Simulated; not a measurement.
# Bi2Zn2, r2SCAN: a self-consistent calculation at fixed positions

Program: an electronic-structure code (development build), plane waves with its own PAW datasets. The cell is a slab in vacuum. It was generated, and needn't be a real material.

## Input

Lengths are in Å, energies in eV and positions fractional. Keys for the starting density, mixing and convergence are left out.

```yaml
crystal:
  lattice:
    - [4.780871, 0.0, 0.0]
    - [0.091982, -7.747807, 0.0]
    - [0.0, 0.0, 18.55938929]
  atoms:
    - { symbol: Bi, position: [0.521471, 0.390908, 0.45970248] }
    - { symbol: Bi, position: [0.976338, 0.893993, 0.52595501] }
    - { symbol: Zn, position: [0.505704, 0.007164, 0.45798921] }
    - { symbol: Zn, position: [0.945371, 0.532867, 0.54201079] }
kpoints:
  mp_grid: { grid: [4, 3, 1], shift: [0.5, 0.5, 0.0] }
magnetization:
  spin_polarized: false
scf:
  occupations: { method: fermi_dirac, width: 0.1238 }
  lower_state_search: "off"
hamiltonian:
  pseudopotentials: { kind: paw }
  xc: r2scan
efield:
  axis: 3
  dipole_correction: true
basis:
  ecutwfc: 500
```

## Result

- Free energy: -31469.9160 eV per cell, -7867.4790 eV per atom (its zero depends on the PAW datasets)
- Energy extrapolated to zero smearing: -31469.7864 eV per cell
- Valence electrons: 54
- k-points at the start of the run: 6
- Spin: not polarised

Electrons near each atom are the smooth valence density's integral over a sphere (radii in Å: Bi 1.40, Zn 1.40). The spheres may overlap, only waves up to 11 Å⁻¹ are summed, and the values aren't ionic charges.

| Atom | Electrons |
|---|---|
| Bi 1 | 12.72 |
| Bi 2 | 12.77 |
| Zn 3 | 10.94 |
| Zn 4 | 10.91 |

Long-wave Fourier components of the smooth valence density, as its integral over the cell times exp(-iG·r), in electrons:

| h k l | d, Å | Re | Im |
|---|---|---|---|
| 0 0 1 | 18.559 | -51.6 | -1.30 |
| 0 0 2 | 9.280 | 45.0 | 2.28 |
| 0 1 0 | 7.748 | 0.42 | 1.60 |
| 0 1 1 | 7.150 | -4.71 | -3.11 |
| 0 1 -1 | 7.150 | 3.52 | -0.26 |
| 0 0 3 | 6.186 | -35.6 | -2.75 |
| 0 1 2 | 5.947 | 8.65 | 4.70 |
| 0 1 -2 | 5.947 | -6.56 | -0.93 |
| 0 1 3 | 4.834 | -11.7 | -6.22 |
| 0 1 -3 | 4.834 | 8.39 | 1.94 |
| 1 0 0 | 4.780 | -0.61 | 6.99 |
| 0 0 4 | 4.640 | 24.8 | 2.67 |
| 1 0 1 | 4.629 | -0.29 | 2.84 |
| 1 0 -1 | 4.629 | 1.06 | -16.2 |

This state isn't known to be the ground state.
